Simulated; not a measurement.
# Bi2Eu2Ag2, a composed functional: a self-consistent calculation at fixed positions

Program: an electronic-structure code (development build), plane waves with its own PAW datasets. The cell is a known structure type with other elements put in, at an estimated volume. It was generated, and needn't be a real material.

## Input

Lengths are in Å, energies in eV and positions fractional. Keys for the starting density, mixing and convergence are left out.

```yaml
crystal:
  lattice:
    - [2.44913737, 4.24203048, 0.0]
    - [-2.44913737, 4.24203048, 0.0]
    - [0.0, 0.0, 8.53257992]
  atoms:
    - { symbol: Bi, position: [0.3333, 0.3334, 0.25] }
    - { symbol: Bi, position: [0.6666, 0.6667, 0.75] }
    - { symbol: Eu, position: [0.0, 0.0, 0.0] }
    - { symbol: Eu, position: [0.0, 0.0, 0.5] }
    - { symbol: Ag, position: [0.3333, 0.3334, 0.75] }
    - { symbol: Ag, position: [0.6666, 0.6667, 0.25] }
kpoints:
  mp_grid: { grid: [4, 4, 2], shift: [0.0, 0.0, 0.0] }
magnetization:
  spin_polarized: false
scf:
  occupations: { method: fermi_dirac }
  lower_state_search: "off"
hamiltonian:
  pseudopotentials: { kind: paw }
  xc:
    exchange: { pbe: { weight: 1.0, kappa: 1.257, mu: 0.2212 } }
    correlation: pbe
basis:
  ecutwfc: 420
```

## Result

- Free energy: -57559.5148 eV per cell, -9593.2525 eV per atom (its zero depends on the PAW datasets)
- Energy extrapolated to zero smearing: -57558.6260 eV per cell
- Valence electrons: 102
- k-points at the start of the run: 14
- Spin: not polarised

Electrons near each atom are the smooth valence density's integral over a sphere (radii in Å: Bi 1.40, Eu 1.40, Ag 1.40). The spheres may overlap, only waves up to 11 Å⁻¹ are summed, and the values aren't ionic charges.

| Atom | Electrons |
|---|---|
| Bi 1 | 12.96 |
| Bi 2 | 12.96 |
| Eu 3 | 14.67 |
| Eu 4 | 14.67 |
| Ag 5 | 18.08 |
| Ag 6 | 18.08 |

Long-wave Fourier components of the smooth valence density, as its integral over the cell times exp(-iG·r), in electrons:

| h k l | d, Å | Re | Im |
|---|---|---|---|
| 0 0 2 | 4.266 | -27.4 | 0.00 |
| 1 1 0 | 4.242 | -1.44 | 0.00 |
| 0 1 0 | 4.242 | -1.45 | 0.01 |
| 1 0 0 | 4.242 | -1.45 | -0.01 |
| 1 1 1 | 3.799 | -8.16 | 0.00 |
| 1 1 -1 | 3.799 | 8.16 | 0.00 |
| 0 1 1 | 3.799 | 8.16 | 0.00 |
| 0 1 -1 | 3.799 | -8.16 | 0.00 |
| 1 0 1 | 3.799 | 8.16 | 0.00 |
| 1 0 -1 | 3.799 | -8.16 | 0.00 |
| 1 1 2 | 3.008 | 39.8 | 0.00 |
| 1 1 -2 | 3.008 | 39.8 | 0.00 |
| 0 1 2 | 3.008 | 39.9 | -0.01 |
| 0 1 -2 | 3.008 | 39.9 | -0.01 |

This state isn't known to be the ground state.
